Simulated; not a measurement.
# MnNbF6, r2SCAN: a self-consistent calculation at fixed positions

Program: an electronic-structure code (development build), plane waves with its own PAW datasets. The cell is strained, with displaced atoms. It was generated, and needn't be a real material.

## Input

Lengths are in Å, energies in eV and positions fractional. Keys for the starting density, mixing and convergence are left out.

```yaml
crystal:
  lattice:
    - [5.447858, 0.011278, -0.094042]
    - [-2.714162, 4.831491, 0.046742]
    - [-0.090331, -3.225037, 4.830057]
  atoms:
    - { symbol: Mn, position: [0.492018, 0.025844, 0.533927] }
    - { symbol: Nb, position: [0.037005, 0.99107, 0.967141] }
    - { symbol: F, position: [0.313519, 0.415144, 0.271782] }
    - { symbol: F, position: [0.764337, 0.109622, 0.261955] }
    - { symbol: F, position: [0.208687, 0.992168, 0.303028] }
    - { symbol: F, position: [0.670898, 0.568815, 0.759687] }
    - { symbol: F, position: [0.235677, 0.89436, 0.766576] }
    - { symbol: F, position: [0.839137, 0.089125, 0.774911] }
kpoints:
  mp_grid: { grid: [4, 5, 4], shift: [0.5, 0.0, 0.0] }
magnetization:
  spin_polarized: true
scf:
  occupations: { method: gaussian, width: 0.1197 }
hamiltonian:
  pseudopotentials: { kind: paw }
  xc: r2scan
basis:
  ecutwfc: 500
```

## Result

- Free energy: -13330.9759 eV per cell, -1666.3720 eV per atom (its zero depends on the PAW datasets)
- Energy extrapolated to zero smearing: -13330.9759 eV per cell
- Valence electrons: 70
- k-points at the start of the run: 40
- Spin: collinear
- Total spin moment of the cell: about -4.0 μB

Electrons near each atom are the smooth valence density's integral over a sphere (radii in Å: Mn 1.40, Nb 1.40, F 0.96). The spheres may overlap, only waves up to 11 Å⁻¹ are summed, and the values aren't ionic charges. The spin moments are the program's own, from other spheres that don't overlap.

| Atom | Electrons | Spin moment, μB |
|---|---|---|
| Mn 1 | 14.07 | -3.96 |
| Nb 2 | 12.62 | 0.31 |
| F 3 | 6.80 | 0.01 |
| F 4 | 6.70 | -0.03 |
| F 5 | 6.79 | -0.04 |
| F 6 | 6.80 | 0.01 |
| F 7 | 6.93 | -0.01 |
| F 8 | 6.79 | 0.01 |

Long-wave Fourier components of the smooth valence density, as the integral over the cell of the density times exp(-iG·r), in electrons:

| h k l | d, Å | Re | Im |
|---|---|---|---|
| 0 0 1 | 4.828 | -4.39 | 4.59 |
| 0 1 -1 | 4.588 | 6.29 | -0.16 |
| 1 -1 0 | 4.543 | 1.34 | -4.97 |
| 1 0 0 | 4.477 | -2.72 | -3.54 |
| 1 0 -1 | 4.030 | 28.7 | 1.07 |
| 0 1 0 | 4.022 | 30.1 | -5.20 |
| 1 -1 1 | 3.911 | 24.6 | -0.31 |
| 1 -1 -1 | 2.919 | 9.23 | 3.04 |
| 0 1 -2 | 2.899 | 7.15 | -0.99 |
| 1 0 1 | 2.839 | 7.92 | 1.64 |
| 1 1 -1 | 2.780 | 4.82 | -5.06 |
| 1 -2 1 | 2.770 | 7.51 | -0.37 |
| 2 -1 0 | 2.723 | -1.56 | -0.16 |
| 1 0 -2 | 2.507 | -6.61 | -8.83 |

This state isn't known to be the ground state.
